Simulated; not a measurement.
# Co5Os, a composed functional: a self-consistent calculation at fixed positions

Program: an electronic-structure code (development build), plane waves with its own PAW datasets. The cell is a known structure type with other elements put in, then strained and with its atoms displaced. It was generated, and needn't be a real material.

## Input

Lengths are in Å, energies in eV and positions fractional. Keys for the starting density, mixing and convergence are left out.

```yaml
crystal:
  lattice:
    - [4.749419, -0.051401, -0.027495]
    - [-2.419224, 4.05086, 0.014002]
    - [-0.022566, 0.000241, 3.793832]
  atoms:
    - { symbol: Co, position: [0.516451, 0.04147, 0.476186], spin: 3.0 }
    - { symbol: Co, position: [0.486763, 0.458778, 0.437098], spin: 3.0 }
    - { symbol: Co, position: [0.028985, 0.482168, 0.452141], spin: 3.0 }
    - { symbol: Os, position: [0.990692, 0.961688, 0.000563], spin: 2.0 }
    - { symbol: Co, position: [0.34773, 0.67773, 0.986644], spin: 3.0 }
    - { symbol: Co, position: [0.725445, 0.36371, 0.942772], spin: 3.0 }
kpoints:
  mp_grid: { grid: [5, 5, 5], shift: [0.5, 0.5, 0.0] }
magnetization:
  spin_polarized: true
scf:
  occupations: { method: fermi_dirac }
hamiltonian:
  pseudopotentials: { kind: paw }
  xc:
    exchange: { pbe: { weight: 1.0, kappa: 1.296, mu: 0.1957 } }
    correlation: { pbe: { weight: 1.0, beta: 0.0463 } }
basis:
  ecutwfc: 420
```

## Result

- Free energy: -36991.8252 eV per cell, -6165.3042 eV per atom (its zero depends on the PAW datasets)
- Energy extrapolated to zero smearing: -36991.7006 eV per cell
- Valence electrons: 101
- k-points at the start of the run: 63
- Spin: collinear
- Total spin moment of the cell: about 9.3 μB

Electrons near each atom are the smooth valence density's integral over a sphere (radii in Å: Co 1.39, Os 1.40). The spheres may overlap, only waves up to 11 Å⁻¹ are summed, and the values aren't ionic charges. The spin moments are the program's own, from other spheres that don't overlap.

| Atom | Electrons | Spin moment, μB |
|---|---|---|
| Co 1 | 17.40 | 1.76 |
| Co 2 | 17.33 | 1.74 |
| Co 3 | 17.34 | 1.78 |
| Os 4 | 14.56 | 0.94 |
| Co 5 | 17.20 | 1.59 |
| Co 6 | 17.39 | 1.48 |

Long-wave Fourier components of the smooth valence density, as its integral over the cell times exp(-iG·r), in electrons:

| h k l | d, Å | Re | Im |
|---|---|---|---|
| 1 -1 0 | 4.129 | -18.4 | -1.12 |
| 1 0 0 | 4.051 | -13.2 | 0.84 |
| 0 1 0 | 4.024 | -18.5 | -4.10 |
| 0 0 1 | 3.794 | -1.95 | -5.55 |
| 1 -1 -1 | 2.808 | 4.69 | 3.55 |
| 1 0 -1 | 2.783 | 15.5 | 1.98 |
| 1 -1 1 | 2.780 | 9.23 | -1.77 |
| 0 1 -1 | 2.761 | 5.75 | 8.43 |
| 0 1 1 | 2.760 | 6.26 | 14.5 |
| 1 0 1 | 2.755 | 6.95 | 5.24 |
| 2 -1 0 | 2.374 | 17.3 | -1.13 |
| 1 -2 0 | 2.358 | 18.1 | -6.25 |
| 1 1 0 | 2.314 | 15.3 | 2.74 |
| 2 -2 0 | 2.065 | 24.8 | -6.30 |

This state isn't known to be the ground state.
